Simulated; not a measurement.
# Sc2S2, B3LYP5: a self-consistent calculation at fixed positions

Program: an electronic-structure code (development build), plane waves with its own PAW datasets. The cell is strained, with displaced atoms. It was generated, and needn't be a real material.

## Input

Lengths are in Å, energies in eV and positions fractional. Keys for the starting density, mixing and convergence are left out.

```yaml
crystal:
  lattice:
    - [-2.494314, 0.010368, 2.481103]
    - [2.506607, 0.002934, 2.493396]
    - [-0.007434, 5.021533, 0.013303]
  atoms:
    - { symbol: Sc, position: [0.974615, 0.996204, 0.48903] }
    - { symbol: Sc, position: [0.511839, 0.483671, 0.000466] }
    - { symbol: S, position: [0.020868, 0.999758, 0.994898] }
    - { symbol: S, position: [0.466296, 0.490858, 0.491343] }
kpoints:
  mp_grid: { grid: [3, 3, 2], shift: [0, 0, 0] }
magnetization:
  spin_polarized: false
scf:
  occupations: { method: fermi_dirac }
hamiltonian:
  pseudopotentials: { kind: paw }
  xc: b3lyp5
basis:
  ecutwfc: 420
```

## Result

The hybrid ran on the mesh above. Its free energy and density were then corrected to a 5×5×4 mesh, by adding the change that a BLYP run showed between the two meshes.

- Free energy: -6096.0036 eV per cell, -1524.0009 eV per atom (its zero depends on the PAW datasets)
- Valence electrons: 34
- k-points at the start of the run: 10
- Spin: not polarised

Electrons near each atom are the smooth valence density's integral over a sphere (radii in Å: Sc 1.40, S 1.32). The spheres may overlap, only waves up to 11 Å⁻¹ are summed, and the values aren't ionic charges.

| Atom | Electrons |
|---|---|
| Sc 1 | 9.92 |
| Sc 2 | 9.92 |
| S 3 | 5.76 |
| S 4 | 5.76 |

Long-wave Fourier components of the smooth valence density, as its integral over the cell times exp(-iG·r), in electrons:

| h k l | d, Å | Re | Im |
|---|---|---|---|
| 0 0 1 | 5.021 | 0.03 | -0.74 |
| 0 1 0 | 3.535 | 0.04 | -0.77 |
| 1 0 0 | 3.518 | -0.03 | 0.53 |
| 0 1 1 | 2.893 | -7.19 | -0.82 |
| 1 0 1 | 2.889 | -7.16 | -0.50 |
| 0 1 -1 | 2.889 | -7.19 | -0.45 |
| 1 0 -1 | 2.873 | -7.26 | -0.13 |
| 0 0 2 | 2.511 | 14.4 | 1.02 |
| 1 -1 0 | 2.500 | 14.2 | -0.18 |
| 1 1 0 | 2.487 | 14.1 | 1.37 |
| 1 -1 1 | 2.241 | 0.05 | -2.23 |
| 1 -1 -1 | 2.236 | -0.07 | -1.46 |
| 1 1 1 | 2.233 | 0.21 | -1.62 |
| 1 1 -1 | 2.224 | 0.04 | -0.86 |

This state isn't known to be the ground state.
